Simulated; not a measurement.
# Ba2Cd2Sb2F2, a composed functional: a self-consistent calculation at fixed positions

Program: an electronic-structure code (development build), plane waves with its own PAW datasets. The cell is strained, with displaced atoms. It was generated, and needn't be a real material.

## Input

Lengths are in Å, energies in eV and positions fractional. Keys for the starting density, mixing and convergence are left out.

```yaml
crystal:
  lattice:
    - [4.57923, -0.056031, 0.00891]
    - [-0.056031, 4.425652, -0.017217]
    - [0.018952, -0.03662, 10.202216]
  atoms:
    - { symbol: Ba, position: [0.26117, 0.253731, 0.369156] }
    - { symbol: Ba, position: [0.78488, 0.732953, 0.63451] }
    - { symbol: Cd, position: [0.251017, 0.739599, 0.99214] }
    - { symbol: Cd, position: [0.833184, 0.268999, 0.002308] }
    - { symbol: Sb, position: [0.254123, 0.291031, 0.800853] }
    - { symbol: Sb, position: [0.813475, 0.774728, 0.157753] }
    - { symbol: F, position: [0.2444, 0.747137, 0.520946] }
    - { symbol: F, position: [0.780549, 0.27043, 0.501294] }
kpoints:
  mp_grid: { grid: [4, 4, 2], shift: [0.5, 0.5, 0.0] }
magnetization:
  spin_polarized: false
scf:
  occupations: { method: fermi_dirac }
  lower_state_search: "off"
hamiltonian:
  pseudopotentials: { kind: paw }
  xc:
    exchange: { pbe: { weight: 1.0, kappa: 1.141, mu: 0.2344 } }
    correlation: pbe
basis:
  ecutwfc: 420
```

## Result

- Free energy: -43120.4138 eV per cell, -5390.0517 eV per atom (its zero depends on the PAW datasets)
- Energy extrapolated to zero smearing: -43120.4136 eV per cell
- Valence electrons: 104
- k-points at the start of the run: 16
- Spin: not polarised

Electrons near each atom are the smooth valence density's integral over a sphere (radii in Å: Ba 1.40, Cd 1.40, Sb 1.40, F 0.96). The spheres may overlap, only waves up to 11 Å⁻¹ are summed, and the values aren't ionic charges.

| Atom | Electrons |
|---|---|
| Ba 1 | 7.34 |
| Ba 2 | 7.43 |
| Cd 3 | 18.84 |
| Cd 4 | 18.84 |
| Sb 5 | 13.21 |
| Sb 6 | 13.29 |
| F 7 | 6.73 |
| F 8 | 6.73 |

Long-wave Fourier components of the smooth valence density, as its integral over the cell times exp(-iG·r), in electrons:

| h k l | d, Å | Re | Im |
|---|---|---|---|
| 0 0 1 | 10.202 | 25.0 | 3.45 |
| 0 0 2 | 5.101 | 30.8 | -4.57 |
| 1 0 0 | 4.578 | 14.8 | -3.33 |
| 0 1 0 | 4.425 | -5.86 | 0.39 |
| 1 0 1 | 4.183 | 21.4 | -2.66 |
| 1 0 -1 | 4.171 | -4.94 | 3.06 |
| 0 1 -1 | 4.070 | -11.2 | 7.26 |
| 0 1 1 | 4.048 | 8.23 | -1.75 |
| 1 0 2 | 3.413 | 30.0 | -2.88 |
| 1 0 -2 | 3.401 | -15.8 | 7.42 |
| 0 0 3 | 3.401 | 6.57 | -3.60 |
| 0 1 -2 | 3.355 | -24.3 | 5.85 |
| 0 1 2 | 3.330 | 20.0 | 0.82 |
| 1 -1 0 | 3.222 | -12.6 | 5.26 |

This state isn't known to be the ground state.
